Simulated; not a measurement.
# MgAl3Tb2C2Ni, r2SCAN: a self-consistent calculation at fixed positions

Program: an electronic-structure code (development build), plane waves with its own PAW datasets. The cell is a crystal's, with a point defect. It was generated, and needn't be a real material.

## Input

Lengths are in Å, energies in eV and positions fractional. Keys for the starting density, mixing and convergence are left out.

```yaml
crystal:
  lattice:
    - [-0.007039, 3.934653, -0.033558]
    - [3.953236, -0.007039, 0.025506]
    - [1.913433, 2.042308, -9.304514]
  atoms:
    - { symbol: Mg, position: [0.062486, 0.583145, 0.860175] }
    - { symbol: Al, position: [0.517257, 0.06298, 0.881837] }
    - { symbol: Al, position: [0.953004, 0.443718, 0.123586] }
    - { symbol: Al, position: [0.410634, 0.919186, 0.162676] }
    - { symbol: Tb, position: [0.227458, 0.187192, 0.620534] }
    - { symbol: Tb, position: [0.866285, 0.824735, 0.360425] }
    - { symbol: C, position: [0.311943, 0.367151, 0.32828] }
    - { symbol: C, position: [0.653052, 0.683242, 0.666723] }
    - { symbol: Ni, position: [0.007783, 0.005451, 0.01186] }
kpoints:
  mp_grid: { grid: [5, 5, 2], shift: [0.0, 0.0, 0.5] }
magnetization:
  spin_polarized: false
scf:
  occupations: { method: fermi_dirac, width: 0.1409 }
  lower_state_search: standard
hamiltonian:
  pseudopotentials: { kind: paw }
  xc: r2scan
total_charge: -1
basis:
  ecutwfc: 500
```

## Result

- Free energy: -29786.4628 eV per cell, -3309.6070 eV per atom (its zero depends on the PAW datasets)
- Energy extrapolated to zero smearing: -29786.2050 eV per cell
- Valence electrons: 84
- k-points at the start of the run: 25
- Spin: not polarised

Electrons near each atom are the smooth valence density's integral over a sphere (radii in Å: Mg 1.40, Al 1.40, Tb 1.40, C 1.06, Ni 1.38). The spheres may overlap, only waves up to 11 Å⁻¹ are summed, and the values aren't ionic charges.

| Atom | Electrons |
|---|---|
| Mg 1 | 9.46 |
| Al 2 | 2.51 |
| Al 3 | 2.59 |
| Al 4 | 2.54 |
| Tb 5 | 16.90 |
| Tb 6 | 17.07 |
| C 7 | 3.47 |
| C 8 | 3.41 |
| Ni 9 | 18.59 |

Long-wave Fourier components of the smooth valence density, as its integral over the cell times exp(-iG·r), in electrons:

| h k l | d, Å | Re | Im |
|---|---|---|---|
| 0 0 1 | 9.299 | 0.48 | 2.26 |
| 0 0 2 | 4.649 | 8.34 | 4.16 |
| 0 1 0 | 3.877 | 17.7 | 3.29 |
| 1 0 1 | 3.862 | 28.0 | -1.76 |
| 0 1 1 | 3.857 | 16.3 | -3.55 |
| 1 0 0 | 3.836 | 29.8 | -7.58 |
| 0 1 -1 | 3.353 | -5.27 | 8.74 |
| 1 0 2 | 3.348 | -2.00 | 8.58 |
| 0 1 2 | 3.314 | -6.18 | -11.7 |
| 1 0 -1 | 3.297 | -0.48 | 2.46 |
| 0 0 3 | 3.100 | 29.2 | 3.96 |
| 1 -1 0 | 2.793 | 30.7 | -5.62 |
| 1 1 1 | 2.784 | 30.5 | -7.92 |
| 0 1 -2 | 2.726 | 33.8 | 3.61 |

This state isn't known to be the ground state.
